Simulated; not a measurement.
# Cl12Hf2Fe2, PBE: a self-consistent calculation at fixed positions

Program: an electronic-structure code (development build), plane waves with its own PAW datasets. The cell is strained, with displaced atoms. It was generated, and needn't be a real material.

## Input

Lengths are in Å, energies in eV and positions fractional. Keys for the starting density, mixing and convergence are left out.

```yaml
crystal:
  lattice:
    - [3.163887, 5.372336, -0.047663]
    - [-3.171016, 5.376452, -0.012357]
    - [-0.066284, -0.065058, 11.778707]
  atoms:
    - { symbol: Cl, position: [0.342476, 0.955473, 0.608758] }
    - { symbol: Cl, position: [0.698841, 0.314009, 0.645791] }
    - { symbol: Cl, position: [0.012236, 0.644964, 0.642852] }
    - { symbol: Cl, position: [0.696037, 0.962143, 0.89225] }
    - { symbol: Cl, position: [0.00072, 0.359151, 0.853633] }
    - { symbol: Cl, position: [0.332176, 0.694151, 0.860822] }
    - { symbol: Cl, position: [0.718948, 0.943597, 0.37521] }
    - { symbol: Cl, position: [0.291927, 0.670896, 0.367404] }
    - { symbol: Cl, position: [0.038082, 0.337837, 0.366157] }
    - { symbol: Cl, position: [0.288915, 0.997062, 0.141077] }
    - { symbol: Cl, position: [0.010619, 0.624762, 0.136567] }
    - { symbol: Cl, position: [0.701281, 0.240561, 0.141568] }
    - { symbol: Hf, position: [0.662765, 0.650687, 0.74702] }
    - { symbol: Hf, position: [0.36164, 0.331134, 0.242873] }
    - { symbol: Fe, position: [0.99434, 0.96371, 0.741126] }
    - { symbol: Fe, position: [0.952682, 0.044988, 0.260087] }
kpoints:
  mp_grid: { grid: [4, 4, 2], shift: [0.5, 0.0, 0.5] }
magnetization:
  spin_polarized: false
scf:
  occupations: { method: fermi_dirac }
  lower_state_search: "off"
hamiltonian:
  pseudopotentials: { kind: paw }
  xc: pbe
basis:
  ecutwfc: 420
```

## Result

- Free energy: -53374.9852 eV per cell, -3335.9366 eV per atom (its zero depends on the PAW datasets)
- Energy extrapolated to zero smearing: -53374.8715 eV per cell
- Valence electrons: 168
- k-points at the start of the run: 16
- Spin: not polarised

Electrons near each atom are the smooth valence density's integral over a sphere (radii in Å: Cl 1.28, Hf 1.40, Fe 1.40). The spheres may overlap, only waves up to 11 Å⁻¹ are summed, and the values aren't ionic charges.

| Atom | Electrons |
|---|---|
| Cl 1 | 6.18 |
| Cl 2 | 6.31 |
| Cl 3 | 6.28 |
| Cl 4 | 6.17 |
| Cl 5 | 6.26 |
| Cl 6 | 6.28 |
| Cl 7 | 6.19 |
| Cl 8 | 6.24 |
| Cl 9 | 6.23 |
| Cl 10 | 6.20 |
| Cl 11 | 6.23 |
| Cl 12 | 6.55 |
| Hf 13 | 24.03 |
| Hf 14 | 23.99 |
| Fe 15 | 15.36 |
| Fe 16 | 15.81 |

Long-wave Fourier components of the smooth valence density, as its integral over the cell times exp(-iG·r), in electrons:

| h k l | d, Å | Re | Im |
|---|---|---|---|
| 0 0 1 | 11.778 | -1.96 | -0.67 |
| 0 0 2 | 5.889 | -81.3 | -2.26 |
| 0 1 0 | 5.461 | 4.77 | 1.61 |
| 1 0 0 | 5.454 | 8.95 | 5.47 |
| 1 1 0 | 5.374 | 9.57 | 5.40 |
| 1 0 -1 | 4.978 | 31.5 | -0.91 |
| 0 1 1 | 4.962 | -45.5 | -7.33 |
| 0 1 -1 | 4.947 | 44.4 | 2.39 |
| 1 0 1 | 4.920 | -35.3 | 1.92 |
| 1 1 -1 | 4.910 | -41.7 | 2.03 |
| 1 1 1 | 4.869 | 37.8 | 1.75 |
| 1 0 -2 | 4.032 | -3.76 | -7.71 |
| 0 1 2 | 4.012 | -3.45 | 3.17 |
| 0 1 -2 | 3.996 | 5.18 | 3.60 |

This state isn't known to be the ground state.
